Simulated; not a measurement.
# NaN, r2SCAN: a self-consistent calculation at fixed positions

Program: an electronic-structure code (development build), plane waves with its own PAW datasets. The cell is a known structure type with other elements put in, at an estimated volume. It was generated, and needn't be a real material.

## Input

Lengths are in Å, energies in eV and positions fractional. Keys for the starting density, mixing and convergence are left out.

```yaml
crystal:
  lattice:
    - [0.0, 2.258039, 2.258039]
    - [2.258039, 0.0, 2.258039]
    - [2.258039, 2.258039, 0.0]
  atoms:
    - { symbol: Na, position: [0.0, 0.0, 0.0] }
    - { symbol: "N", position: [0.5, 0.5, 0.5] }
kpoints:
  mp_grid: { grid: [7, 7, 7], shift: [0.0, 0.0, 0.0] }
magnetization:
  spin_polarized: false
scf:
  occupations: { method: methfessel_paxton, width: 0.0355 }
  lower_state_search: "off"
hamiltonian:
  pseudopotentials: { kind: paw }
  xc: r2scan
basis:
  ecutwfc: 500
```

## Result

- Free energy: -1869.6883 eV per cell, -934.8442 eV per atom (its zero depends on the PAW datasets)
- Energy extrapolated to zero smearing: -1869.6879 eV per cell
- Valence electrons: 14
- k-points at the start of the run: 20
- Spin: not polarised

Electrons near each atom are the smooth valence density's integral over a sphere (radii in Å: Na 1.40, N 1.02). The spheres may overlap, only waves up to 11 Å⁻¹ are summed, and the values aren't ionic charges.

| Atom | Electrons |
|---|---|
| Na 1 | 8.85 |
| N 2 | 4.40 |

Long-wave Fourier components of the smooth valence density, as its integral over the cell times exp(-iG·r), in electrons:

| h k l | d, Å | Re | Im |
|---|---|---|---|
| 0 0 1 | 2.607 | 3.39 | 0.00 |
| 0 1 0 | 2.607 | 3.39 | 0.00 |
| 1 0 0 | 2.607 | 3.39 | 0.00 |
| 1 1 1 | 2.607 | 3.39 | 0.00 |
| 0 1 1 | 2.258 | 8.18 | 0.00 |
| 1 0 1 | 2.258 | 8.18 | 0.00 |
| 1 1 0 | 2.258 | 8.18 | 0.00 |
| 1 2 1 | 1.597 | 5.51 | 0.00 |
| 2 1 1 | 1.597 | 5.51 | 0.00 |
| 0 1 -1 | 1.597 | 5.51 | 0.00 |
| 1 0 -1 | 1.597 | 5.51 | 0.00 |
| 1 1 2 | 1.597 | 5.51 | 0.00 |
| 1 -1 0 | 1.597 | 5.51 | 0.00 |
| 0 1 2 | 1.362 | 2.75 | 0.00 |

This state isn't known to be the ground state.
